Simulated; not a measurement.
# Ni2Se2, r2SCAN: a self-consistent calculation at fixed positions

Program: an electronic-structure code (development build), plane waves with its own PAW datasets. The cell is strained, with displaced atoms. It was generated, and needn't be a real material.

## Input

Lengths are in Å, energies in eV and positions fractional. Keys for the starting density, mixing and convergence are left out.

```yaml
crystal:
  lattice:
    - [1.807085, 3.043358, 0.032097]
    - [-1.846851, 3.066317, -0.028451]
    - [0.088175, 0.003066, 5.46705]
  atoms:
    - { symbol: Ni, position: [0.069194, 0.027586, 0.98511] }
    - { symbol: Ni, position: [0.031733, 0.963383, 0.560785] }
    - { symbol: Se, position: [0.258768, 0.336192, 0.245597] }
    - { symbol: Se, position: [0.692979, 0.618307, 0.767638] }
kpoints:
  mp_grid: { grid: [6, 6, 4], shift: [0.0, 0.0, 0.0] }
magnetization:
  spin_polarized: false
scf:
  occupations: { method: fermi_dirac, width: 0.1014 }
  lower_state_search: "off"
hamiltonian:
  pseudopotentials: { kind: paw }
  xc: r2scan
basis:
  ecutwfc: 500
```

## Result

- Free energy: -22646.9106 eV per cell, -5661.7276 eV per atom (its zero depends on the PAW datasets)
- Energy extrapolated to zero smearing: -22646.8627 eV per cell
- Valence electrons: 68
- k-points at the start of the run: 76
- Spin: not polarised

Electrons near each atom are the smooth valence density's integral over a sphere (radii in Å: Ni 1.38, Se 1.40). The spheres may overlap, only waves up to 11 Å⁻¹ are summed, and the values aren't ionic charges.

| Atom | Electrons |
|---|---|
| Ni 1 | 18.22 |
| Ni 2 | 17.85 |
| Se 3 | 15.29 |
| Se 4 | 15.43 |

Long-wave Fourier components of the smooth valence density, as the integral over the cell of the density times exp(-iG·r), in electrons:

| h k l | d, Å | Re | Im |
|---|---|---|---|
| 0 0 1 | 5.465 | 3.04 | 7.51 |
| 0 1 0 | 3.153 | 13.3 | -1.30 |
| 1 0 0 | 3.117 | 21.6 | -9.30 |
| 1 1 0 | 3.055 | 11.8 | -11.5 |
| 0 1 -1 | 2.764 | 16.7 | -8.28 |
| 1 0 1 | 2.742 | -18.7 | 0.60 |
| 0 0 2 | 2.732 | 1.97 | -4.93 |
| 0 1 1 | 2.699 | -16.3 | -0.73 |
| 1 0 -1 | 2.675 | 17.4 | -5.19 |
| 1 1 1 | 2.668 | 13.3 | 1.78 |
| 1 1 -1 | 2.665 | -17.5 | -18.9 |
| 0 1 -2 | 2.094 | 27.7 | 7.96 |
| 1 0 2 | 2.085 | 17.8 | -11.6 |
| 1 1 2 | 2.038 | 28.9 | -9.18 |

This state isn't known to be the ground state. Spin polarisation was switched off, and a magnetic state may lie much lower.
